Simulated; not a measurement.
# CaAuRuGe2, a composed functional: a self-consistent calculation at fixed positions

Program: an electronic-structure code (development build), plane waves with its own PAW datasets. The cell is a crystal's, with a point defect. It was generated, and needn't be a real material.

## Input

Lengths are in Å, energies in eV and positions fractional. Keys for the starting density, mixing and convergence are left out.

```yaml
crystal:
  lattice:
    - [-0.030044, 4.309377, 0.058627]
    - [4.309785, -0.030044, -0.033536]
    - [2.178592, 2.071975, -4.795837]
  atoms:
    - { symbol: Ca, position: [0.01543, 0.097474, 0.961818] }
    - { symbol: Au, position: [0.762915, 0.271375, 0.506645] }
    - { symbol: Ru, position: [0.273924, 0.753048, 0.488069] }
    - { symbol: Ge, position: [0.29329, 0.413376, 0.252417] }
    - { symbol: Ge, position: [0.611291, 0.625467, 0.795978] }
kpoints:
  mp_grid: { grid: [5, 5, 4], shift: [0.5, 0.5, 0.0] }
magnetization:
  spin_polarized: false
scf:
  occupations: { method: fermi_dirac, width: 0.014 }
  lower_state_search: "off"
hamiltonian:
  pseudopotentials: { kind: paw }
  xc: { exchange: { b88: 0.55, rpw86: 0.45 }, correlation: pbe }
basis:
  ecutwfc: 420
```

## Result

- Free energy: -29571.9079 eV per cell, -5914.3816 eV per atom (its zero depends on the PAW datasets)
- Energy extrapolated to zero smearing: -29571.9067 eV per cell
- Valence electrons: 73
- k-points at the start of the run: 51
- Spin: not polarised

Electrons near each atom are the smooth valence density's integral over a sphere (radii in Å: Ca 1.40, Au 1.40, Ru 1.40, Ge 1.40). The spheres may overlap, only waves up to 11 Å⁻¹ are summed, and the values aren't ionic charges.

| Atom | Electrons |
|---|---|
| Ca 1 | 8.56 |
| Au 2 | 18.23 |
| Ru 3 | 15.25 |
| Ge 4 | 13.86 |
| Ge 5 | 13.35 |

Long-wave Fourier components of the smooth valence density, as its integral over the cell times exp(-iG·r), in electrons:

| h k l | d, Å | Re | Im |
|---|---|---|---|
| 0 0 1 | 4.807 | -17.9 | 1.00 |
| 1 0 0 | 3.972 | -5.25 | -1.83 |
| 0 1 1 | 3.955 | -5.79 | 3.87 |
| 0 1 0 | 3.909 | -13.3 | -3.98 |
| 1 0 1 | 3.891 | -13.9 | -4.15 |
| 1 -1 0 | 3.067 | 0.14 | 11.1 |
| 1 1 1 | 3.026 | 2.80 | 1.82 |
| 1 -1 -1 | 2.623 | 20.3 | -1.34 |
| 1 0 -1 | 2.606 | 18.2 | 2.23 |
| 0 1 2 | 2.591 | 11.1 | -6.58 |
| 1 1 0 | 2.571 | 19.9 | -6.99 |
| 0 1 -1 | 2.552 | 12.1 | -1.61 |
| 1 1 2 | 2.551 | 28.6 | -4.96 |
| 1 -1 1 | 2.551 | 29.2 | 4.99 |

This state isn't known to be the ground state.
